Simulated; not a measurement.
# Sm2As2, PBE +U: a self-consistent calculation at fixed positions

Program: an electronic-structure code (development build), plane waves with its own PAW datasets. The cell is a known structure type with other elements put in, at an estimated volume. It was generated, and needn't be a real material.

## Input

Lengths are in Å, energies in eV and positions fractional. Keys for the starting density, mixing and convergence are left out.

```yaml
crystal:
  lattice:
    - [5.85259128, 2.92629564, 2.92629564]
    - [2.92629564, 5.85259128, 2.92629564]
    - [2.92629564, 2.92629564, 5.85259128]
  symmetry: { detect: false, time_reversal: true }
  atoms:
    - { symbol: Sm, position: [0.0, 0.0, 0.0], spin: 5.0 }
    - { symbol: Sm, position: [0.5, 0.5, 0.5], spin: -5.0 }
    - { symbol: As, position: [0.25, 0.25, 0.25] }
    - { symbol: As, position: [0.75, 0.75, 0.75] }
kpoints:
  mp_grid: { grid: [5, 5, 5], shift: [0.0, 0.0, 0.0] }
magnetization:
  spin_polarized: true
scf:
  occupations: { method: fermi_dirac, width: 0.0135 }
  lower_state_search: "off"
hamiltonian:
  pseudopotentials: { kind: paw }
  xc: pbe
  hubbard:
    projectors: all-electron-ortho-atomic
    sites: [{ l: f, u_eff: 6.78, site: 0 }, { l: f, u_eff: 6.78, site: 1 }]
basis:
  ecutwfc: 420
```

## Result

- Free energy: -26204.2580 eV per cell, -6551.0645 eV per atom (its zero depends on the PAW datasets)
- Energy extrapolated to zero smearing: -26204.2577 eV per cell
- Valence electrons: 62
- k-points at the start of the run: 63
- Spin: collinear
- Total spin moment of the cell: about 0.0 μB

Electrons near each atom are the smooth valence density's integral over a sphere (radii in Å: Sm 1.40, As 1.40). The spheres may overlap, only waves up to 11 Å⁻¹ are summed, and the values aren't ionic charges. The spin moments are the program's own, from other spheres that don't overlap.

| Atom | Electrons | Spin moment, μB |
|---|---|---|
| Sm 1 | 13.62 | 5.06 |
| Sm 2 | 13.62 | -5.06 |
| As 3 | 14.27 | 0.00 |
| As 4 | 14.27 | 0.00 |

Long-wave Fourier components of the smooth valence density, as its integral over the cell times exp(-iG·r), in electrons:

| h k l | d, Å | Re | Im |
|---|---|---|---|
| 0 1 1 | 3.379 | -2.76 | 0.00 |
| 1 0 1 | 3.379 | -2.76 | 0.00 |
| 1 1 0 | 3.379 | -2.76 | 0.00 |
| 2 2 2 | 3.379 | -2.76 | 0.00 |
| 1 1 2 | 2.926 | 36.6 | 0.00 |
| 1 2 1 | 2.926 | 36.6 | 0.00 |
| 2 1 1 | 2.926 | 36.6 | 0.00 |
| 2 2 3 | 2.253 | 0.02 | 0.00 |
| 2 3 2 | 2.253 | -0.02 | 0.00 |
| 3 3 2 | 2.069 | 25.4 | 0.00 |
| 0 1 -1 | 2.069 | 25.4 | 0.00 |
| 1 0 -1 | 2.069 | 25.4 | 0.00 |
| 1 -1 0 | 2.069 | 25.4 | 0.00 |
| 3 2 3 | 2.069 | 25.4 | 0.00 |

This state isn't known to be the ground state. An open f shell has many self-consistent states, and a run often ends in a higher one.
